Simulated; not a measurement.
# Co6Sn2, a composed functional: a self-consistent calculation at fixed positions

Program: an electronic-structure code (development build), plane waves with its own PAW datasets. The cell is a known structure type with other elements put in, at an estimated volume. It was generated, and needn't be a real material.

## Input

Lengths are in Å, energies in eV and positions fractional. Keys for the starting density, mixing and convergence are left out.

```yaml
crystal:
  lattice:
    - [5.299769, 0.0, 0.0]
    - [0.0, 4.17031, 0.0]
    - [0.0, 0.0, 4.575757]
  atoms:
    - { symbol: Co, position: [0.0, 0.5, 0.667] }
    - { symbol: Co, position: [0.5, 0.0, 0.333] }
    - { symbol: Sn, position: [0.0, 0.0, 0.333] }
    - { symbol: Sn, position: [0.5, 0.5, 0.667] }
    - { symbol: Co, position: [0.25, 0.0, 0.833] }
    - { symbol: Co, position: [0.75, 0.0, 0.833] }
    - { symbol: Co, position: [0.75, 0.5, 0.167] }
    - { symbol: Co, position: [0.25, 0.5, 0.167] }
kpoints:
  mp_grid: { grid: [4, 4, 4], shift: [0.5, 0.0, 0.0] }
magnetization:
  spin_polarized: false
scf:
  occupations: { method: fermi_dirac }
  lower_state_search: "off"
hamiltonian:
  pseudopotentials: { kind: paw }
  xc:
    exchange: { pbe: { weight: 1.0, kappa: 1.063, mu: 0.2236 } }
    correlation: pbe
basis:
  ecutwfc: 420
```

## Result

- Free energy: -42843.2218 eV per cell, -5355.4027 eV per atom (its zero depends on the PAW datasets)
- Energy extrapolated to zero smearing: -42842.9559 eV per cell
- Valence electrons: 130
- k-points at the start of the run: 18
- Spin: not polarised

Electrons near each atom are the smooth valence density's integral over a sphere (radii in Å: Co 1.39, Sn 1.40). The spheres may overlap, only waves up to 11 Å⁻¹ are summed, and the values aren't ionic charges.

| Atom | Electrons |
|---|---|
| Co 1 | 16.93 |
| Co 2 | 16.93 |
| Sn 3 | 12.79 |
| Sn 4 | 12.79 |
| Co 5 | 16.94 |
| Co 6 | 16.94 |
| Co 7 | 16.94 |
| Co 8 | 16.94 |

Long-wave Fourier components of the smooth valence density, as its integral over the cell times exp(-iG·r), in electrons:

| h k l | d, Å | Re | Im |
|---|---|---|---|
| 0 0 1 | 4.576 | 4.04 | 0.00 |
| 1 0 1 | 3.463 | 0.00 | 7.55 |
| 1 0 -1 | 3.463 | 0.00 | -7.55 |
| 1 1 0 | 3.277 | -8.83 | 0.00 |
| 1 -1 0 | 3.277 | -8.83 | 0.00 |
| 0 1 1 | 3.082 | 0.00 | 7.74 |
| 0 1 -1 | 3.082 | 0.00 | -7.74 |
| 1 1 1 | 2.664 | 4.50 | 0.00 |
| 1 1 -1 | 2.664 | 4.50 | 0.00 |
| 1 -1 1 | 2.664 | 4.50 | 0.00 |
| 1 -1 -1 | 2.664 | 4.50 | 0.00 |
| 2 0 0 | 2.650 | -8.96 | 0.00 |
| 2 0 1 | 2.293 | -38.1 | 0.00 |
| 2 0 -1 | 2.293 | -38.1 | 0.00 |

This state isn't known to be the ground state.
